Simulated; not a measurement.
# Lu4S8Al2, a composed functional: a self-consistent calculation at fixed positions

Program: an electronic-structure code (development build), plane waves with its own PAW datasets. The cell is a known structure type with other elements put in, at an estimated volume. It was generated, and needn't be a real material.

## Input

Lengths are in Å, energies in eV and positions fractional. Keys for the starting density, mixing and convergence are left out.

```yaml
crystal:
  lattice:
    - [0.0, 5.441751, 5.441751]
    - [5.441751, 0.0, 5.441751]
    - [5.441751, 5.441751, 0.0]
  atoms:
    - { symbol: Lu, position: [0.625, 0.625, 0.625] }
    - { symbol: Lu, position: [0.125, 0.625, 0.625] }
    - { symbol: Lu, position: [0.625, 0.625, 0.125] }
    - { symbol: Lu, position: [0.625, 0.125, 0.625] }
    - { symbol: S, position: [0.374, 0.374, 0.374] }
    - { symbol: S, position: [0.372, 0.876, 0.876] }
    - { symbol: S, position: [0.374, 0.374, 0.878] }
    - { symbol: S, position: [0.876, 0.372, 0.876] }
    - { symbol: S, position: [0.878, 0.374, 0.374] }
    - { symbol: S, position: [0.876, 0.876, 0.876] }
    - { symbol: S, position: [0.374, 0.878, 0.374] }
    - { symbol: S, position: [0.876, 0.876, 0.372] }
    - { symbol: Al, position: [0.0, 0.0, 0.0] }
    - { symbol: Al, position: [0.25, 0.25, 0.25] }
kpoints:
  mp_grid: { grid: [3, 3, 3], shift: [0.0, 0.0, 0.0] }
magnetization:
  spin_polarized: false
scf:
  occupations: { method: fermi_dirac }
  lower_state_search: "off"
hamiltonian:
  pseudopotentials: { kind: paw }
  xc: { exchange: { rpbe: 0.68, rpw86: 0.32 }, correlation: pbe }
basis:
  ecutwfc: 420
```

## Result

- Free energy: -67433.7480 eV per cell, -4816.6963 eV per atom (its zero depends on the PAW datasets)
- Energy extrapolated to zero smearing: -67433.6648 eV per cell
- Valence electrons: 154
- k-points at the start of the run: 4
- Spin: not polarised

Electrons near each atom are the smooth valence density's integral over a sphere (radii in Å: Lu 1.40, S 1.32, Al 1.40). The spheres may overlap, only waves up to 11 Å⁻¹ are summed, and the values aren't ionic charges.

| Atom | Electrons |
|---|---|
| Lu 1 | 22.84 |
| Lu 2 | 22.84 |
| Lu 3 | 22.84 |
| Lu 4 | 22.84 |
| S 5 | 5.46 |
| S 6 | 5.46 |
| S 7 | 5.46 |
| S 8 | 5.46 |
| S 9 | 5.46 |
| S 10 | 5.46 |
| S 11 | 5.46 |
| S 12 | 5.46 |
| Al 13 | 2.21 |
| Al 14 | 2.21 |

Long-wave Fourier components of the smooth valence density, as its integral over the cell times exp(-iG·r), in electrons:

| h k l | d, Å | Re | Im |
|---|---|---|---|
| 0 0 1 | 6.284 | -29.5 | 29.5 |
| 0 1 0 | 6.284 | -29.5 | 29.5 |
| 1 0 0 | 6.284 | -29.5 | 29.5 |
| 1 1 1 | 6.284 | -29.5 | -29.5 |
| 0 1 -1 | 3.848 | 1.85 | 0.00 |
| 1 0 -1 | 3.848 | 1.85 | 0.00 |
| 1 1 2 | 3.848 | 1.85 | 0.00 |
| 1 2 1 | 3.848 | 1.85 | 0.00 |
| 1 -1 0 | 3.848 | 1.85 | 0.00 |
| 2 1 1 | 3.848 | 1.85 | 0.00 |
| 0 1 2 | 3.281 | 26.1 | 26.1 |
| 0 2 1 | 3.281 | 26.1 | 26.1 |
| 1 0 2 | 3.281 | 26.1 | 26.1 |
| 1 1 -1 | 3.281 | 26.1 | -26.1 |

This state isn't known to be the ground state.
